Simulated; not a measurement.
# Y2Hg2O2, PBE0: a self-consistent calculation at fixed positions

Program: an electronic-structure code (development build), plane waves with its own PAW datasets. The cell is a known structure type with other elements put in, at an estimated volume. It was generated, and needn't be a real material.

## Input

Lengths are in Å, energies in eV and positions fractional. Keys for the starting density, mixing and convergence are left out.

```yaml
crystal:
  lattice:
    - [4.199181, 0.0, 0.0]
    - [-2.099591, 3.636599, 0.0]
    - [-2.099591, 1.2122, 6.963618]
  atoms:
    - { symbol: "Y", position: [0.2412, 0.7588, 0.7236] }
    - { symbol: "Y", position: [0.7588, 0.2412, 0.2764] }
    - { symbol: Hg, position: [0.372, 0.628, 0.116] }
    - { symbol: Hg, position: [0.628, 0.372, 0.884] }
    - { symbol: O, position: [0.117, 0.883, 0.351] }
    - { symbol: O, position: [0.883, 0.117, 0.649] }
kpoints:
  mp_grid: { grid: [3, 3, 2], shift: [0, 0, 0] }
magnetization:
  spin_polarized: false
scf:
  occupations: { method: fermi_dirac }
hamiltonian:
  pseudopotentials: { kind: paw }
  xc: pbe0
basis:
  ecutwfc: 420
```

## Result

The hybrid ran on the mesh above. Its free energy and density were then corrected to a 5×5×3 mesh, by adding the change that a PBE run showed between the two meshes.

- Free energy: -36463.9987 eV per cell, -6077.3331 eV per atom (its zero depends on the PAW datasets)
- Valence electrons: 74
- k-points at the start of the run: 8
- Spin: not polarised

Electrons near each atom are the smooth valence density's integral over a sphere (radii in Å: Y 1.40, Hg 1.40, O 0.95). The spheres may overlap, only waves up to 11 Å⁻¹ are summed, and the values aren't ionic charges.

| Atom | Electrons |
|---|---|
| Y 1 | 9.02 |
| Y 2 | 9.02 |
| Hg 3 | 18.99 |
| Hg 4 | 18.99 |
| O 5 | 5.59 |
| O 6 | 5.59 |

Long-wave Fourier components of the smooth valence density, as its integral over the cell times exp(-iG·r), in electrons:

| h k l | d, Å | Re | Im |
|---|---|---|---|
| 0 0 1 | 6.964 | 17.2 | 0.00 |
| 1 0 0 | 3.583 | -11.5 | 0.00 |
| 0 1 0 | 3.583 | -11.5 | 0.00 |
| 1 -1 -1 | 3.583 | -11.5 | 0.00 |
| 0 0 2 | 3.482 | -11.3 | 0.00 |
| 0 1 1 | 3.434 | -12.0 | 0.00 |
| 1 0 -1 | 3.434 | -12.0 | 0.00 |
| 1 -1 0 | 3.434 | -12.0 | 0.00 |
| 1 0 1 | 2.984 | -23.6 | 0.00 |
| 0 1 -1 | 2.984 | -23.6 | 0.00 |
| 1 -1 -2 | 2.984 | -23.6 | 0.00 |
| 0 1 2 | 2.743 | 9.94 | 0.00 |
| 1 -1 1 | 2.743 | 9.94 | 0.00 |
| 1 0 -2 | 2.743 | 9.94 | 0.00 |

This state isn't known to be the ground state.
